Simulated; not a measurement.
# Yb2S4Na2, r2SCAN: a self-consistent calculation at fixed positions

Program: an electronic-structure code (development build), plane waves with its own PAW datasets. The cell matches entry 4030532 of the Crystallography Open Database, at 0.968 times its volume per atom.

## Input

Lengths are in Å, energies in eV and positions fractional. Keys for the starting density, mixing and convergence are left out.

```yaml
crystal:
  lattice:
    - [0.0, 2.22840701, 13.0174167]
    - [-1.92985611, -1.1142035, 13.0174167]
    - [1.92985611, -1.1142035, 13.0174167]
  atoms:
    - { symbol: Yb, position: [0.0, 0.0, 0.0], spin: 1.0 }
    - { symbol: Yb, position: [0.5, 0.5, 0.5], spin: -1.0 }
    - { symbol: S, position: [0.128615, 0.128615, 0.128615], spin: 0.0 }
    - { symbol: S, position: [0.628615, 0.628615, 0.628615], spin: 0.0 }
    - { symbol: S, position: [0.371385, 0.371385, 0.371385], spin: 0.0 }
    - { symbol: S, position: [0.871385, 0.871385, 0.871385], spin: 0.0 }
    - { symbol: Na, position: [0.25, 0.25, 0.25], spin: 0.0 }
    - { symbol: Na, position: [0.75, 0.75, 0.75], spin: 0.0 }
kpoints:
  mp_grid: { grid: [5, 5, 5], shift: [0.5, 0.5, 0.5] }
magnetization:
  spin_polarized: true
scf:
  occupations: { method: methfessel_paxton, width: 0.0486 }
hamiltonian:
  pseudopotentials: { kind: paw }
  xc: r2scan
basis:
  ecutwfc: 500
```

## Result

- Free energy: -34227.3101 eV per cell, -4278.4138 eV per atom (its zero depends on the PAW datasets)
- Energy extrapolated to zero smearing: -34227.3095 eV per cell
- Valence electrons: 90
- k-points at the start of the run: 19
- Spin: collinear
- Total spin moment of the cell: about 0.0 μB

Electrons near each atom are the smooth valence density's integral over a sphere (radii in Å: Yb 1.40, S 1.32, Na 1.40). The spheres may overlap, only waves up to 11 Å⁻¹ are summed, and the values aren't ionic charges. The spin moments are the program's own, from other spheres that don't overlap.

| Atom | Electrons | Spin moment, μB |
|---|---|---|
| Yb 1 | 21.99 | 0.77 |
| Yb 2 | 21.99 | -0.77 |
| S 3 | 5.46 | -0.07 |
| S 4 | 5.46 | 0.07 |
| S 5 | 5.46 | 0.07 |
| S 6 | 5.46 | -0.07 |
| Na 7 | 8.31 | 0.00 |
| Na 8 | 8.31 | 0.00 |

Long-wave Fourier components of the smooth valence density, as the integral over the cell of the density times exp(-iG·r), in electrons:

| h k l | d, Å | Re | Im |
|---|---|---|---|
| 2 2 2 | 6.509 | 29.6 | 0.00 |
| 1 0 1 | 3.295 | 19.9 | 0.00 |
| 1 1 0 | 3.295 | 19.9 | 0.00 |
| 0 1 1 | 3.295 | 19.9 | 0.00 |
| 4 4 4 | 3.254 | 36.1 | 0.00 |
| 1 2 1 | 3.162 | 35.5 | 0.00 |
| 1 1 2 | 3.162 | 35.5 | 0.00 |
| 2 1 1 | 3.162 | 35.5 | 0.00 |
| 3 3 2 | 2.758 | 52.8 | 0.00 |
| 3 2 3 | 2.758 | 52.8 | 0.00 |
| 2 3 3 | 2.758 | 52.8 | 0.00 |
| 3 4 3 | 2.539 | 15.0 | 0.00 |
| 3 3 4 | 2.539 | 15.0 | 0.00 |
| 4 3 3 | 2.539 | 15.0 | 0.00 |

This state isn't known to be the ground state.
